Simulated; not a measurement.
# Cs2As6Be2, HSE06: a self-consistent calculation at fixed positions

Program: an electronic-structure code (development build), plane waves with its own PAW datasets. The cell is a crystal's, with a point defect. It was generated, and needn't be a real material.

## Input

Lengths are in Å, energies in eV and positions fractional. Keys for the starting density, mixing and convergence are left out.

```yaml
crystal:
  lattice:
    - [3.356209, 5.932562, -0.149942]
    - [-3.290189, 5.894445, -0.056743]
    - [-0.079944, -0.102357, 5.968609]
  atoms:
    - { symbol: Cs, position: [0.331016, 0.336429, 0.740204] }
    - { symbol: Cs, position: [0.677148, 0.659913, 0.236115] }
    - { symbol: As, position: [0.970719, 0.006567, 0.986649] }
    - { symbol: Be, position: [0.005224, 0.998663, 0.490722] }
    - { symbol: As, position: [0.160254, 0.688236, 0.301857] }
    - { symbol: As, position: [0.305482, 0.828421, 0.790524] }
    - { symbol: As, position: [0.163436, 0.163805, 0.28781] }
    - { symbol: As, position: [0.845151, 0.328022, 0.760079] }
    - { symbol: As, position: [0.702861, 0.137942, 0.305907] }
    - { symbol: Be, position: [0.851672, 0.829704, 0.773049] }
kpoints:
  mp_grid: { grid: [2, 2, 2], shift: [0, 0, 0] }
magnetization:
  spin_polarized: false
scf:
  occupations: { method: gaussian, width: 0.2291 }
hamiltonian:
  pseudopotentials: { kind: paw }
  xc: hse06
basis:
  ecutwfc: 420
```

## Result

The hybrid ran on the mesh above. Its free energy and density were then corrected to a 3×3×3 mesh, by adding the change that a PBE run showed between the two meshes.

- Free energy: -40673.6569 eV per cell, -4067.3657 eV per atom (its zero depends on the PAW datasets)
- Valence electrons: 112
- k-points at the start of the run: 8
- Spin: not polarised

Electrons near each atom are the smooth valence density's integral over a sphere (radii in Å: Cs 1.40, As 1.40, Be 1.31). The spheres may overlap, only waves up to 11 Å⁻¹ are summed, and the values aren't ionic charges.

| Atom | Electrons |
|---|---|
| Cs 1 | 6.75 |
| Cs 2 | 6.75 |
| As 3 | 14.52 |
| Be 4 | 2.47 |
| As 5 | 13.94 |
| As 6 | 13.99 |
| As 7 | 13.84 |
| As 8 | 13.99 |
| As 9 | 14.02 |
| Be 10 | 1.50 |

Long-wave Fourier components of the smooth valence density, as its integral over the cell times exp(-iG·r), in electrons:

| h k l | d, Å | Re | Im |
|---|---|---|---|
| 0 0 1 | 5.964 | 4.31 | -9.52 |
| 1 1 0 | 5.911 | 31.1 | -8.28 |
| 1 0 0 | 5.819 | 22.2 | -7.79 |
| 0 1 0 | 5.766 | 18.8 | -8.64 |
| 1 1 -1 | 4.272 | -8.38 | -12.6 |
| 1 0 -1 | 4.252 | 7.67 | 7.29 |
| 0 1 1 | 4.160 | 9.04 | -3.37 |
| 0 1 -1 | 4.131 | 9.29 | 11.8 |
| 1 1 1 | 4.128 | 27.9 | 0.94 |
| 1 0 1 | 4.083 | 7.53 | -2.30 |
| 2 1 0 | 3.405 | 8.07 | -0.24 |
| 1 2 0 | 3.373 | 7.29 | 7.05 |
| 1 -1 0 | 3.322 | -11.9 | 4.00 |
| 2 1 -1 | 3.014 | 4.11 | -8.97 |

This state isn't known to be the ground state.
